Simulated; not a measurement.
# Li2In2Te4, a composed functional: a self-consistent calculation at fixed positions

Program: an electronic-structure code (development build), plane waves with its own PAW datasets. The cell is a known structure type with other elements put in, at an estimated volume. It was generated, and needn't be a real material.

## Input

Lengths are in Å, energies in eV and positions fractional. Keys for the starting density, mixing and convergence are left out.

```yaml
crystal:
  lattice:
    - [-4.080123, 4.080123, 3.560924]
    - [4.080123, -4.080123, 3.560924]
    - [4.080123, 4.080123, -3.560924]
  atoms:
    - { symbol: Li, position: [0.25, 0.25, 0.0] }
    - { symbol: Li, position: [0.75, 0.75, 0.0] }
    - { symbol: In, position: [0.75, 0.25, 0.5] }
    - { symbol: In, position: [0.25, 0.75, 0.5] }
    - { symbol: Te, position: [0.68, 0.18, 0.86] }
    - { symbol: Te, position: [0.18, 0.32, 0.5] }
    - { symbol: Te, position: [0.32, 0.82, 0.14] }
    - { symbol: Te, position: [0.82, 0.68, 0.5] }
kpoints:
  mp_grid: { grid: [4, 4, 3], shift: [0.5, 0.5, 0.0] }
magnetization:
  spin_polarized: false
scf:
  occupations: { method: fermi_dirac }
  lower_state_search: "off"
hamiltonian:
  pseudopotentials: { kind: paw }
  xc: { exchange: { rpw86: 0.72, rpbe: 0.28 }, correlation: pbe }
basis:
  ecutwfc: 420
```

## Result

- Free energy: -39763.2884 eV per cell, -4970.4111 eV per atom (its zero depends on the PAW datasets)
- Energy extrapolated to zero smearing: -39763.2880 eV per cell
- Valence electrons: 96
- k-points at the start of the run: 16
- Spin: not polarised

Electrons near each atom are the smooth valence density's integral over a sphere (radii in Å: Li 1.40, In 1.40, Te 1.40). The spheres may overlap, only waves up to 11 Å⁻¹ are summed, and the values aren't ionic charges.

| Atom | Electrons |
|---|---|
| Li 1 | 2.21 |
| Li 2 | 2.21 |
| In 3 | 11.57 |
| In 4 | 11.57 |
| Te 5 | 14.18 |
| Te 6 | 14.18 |
| Te 7 | 14.18 |
| Te 8 | 14.18 |

Long-wave Fourier components of the smooth valence density, as the integral over the cell of the density times exp(-iG·r), in electrons:

| h k l | d, Å | Re | Im |
|---|---|---|---|
| 1 -1 0 | 5.770 | -26.9 | 0.00 |
| 0 0 1 | 5.770 | -26.9 | 0.00 |
| 1 -1 -1 | 4.080 | -7.12 | 0.00 |
| 1 -1 1 | 4.080 | -7.12 | 0.00 |
| 1 1 -1 | 3.561 | 22.4 | 0.00 |
| 0 1 1 | 3.248 | 28.1 | 0.00 |
| 1 -2 0 | 3.248 | -28.1 | 0.00 |
| 1 -2 1 | 3.248 | 28.1 | 0.00 |
| 2 -1 -1 | 3.248 | -28.1 | 0.00 |
| 0 1 -2 | 3.248 | -28.1 | 0.00 |
| 1 0 1 | 3.248 | -28.1 | 0.00 |
| 1 0 -2 | 3.248 | 28.1 | 0.00 |
| 2 -1 0 | 3.248 | 28.1 | 0.00 |
| 0 2 -1 | 3.030 | 4.84 | 0.00 |

This state isn't known to be the ground state.
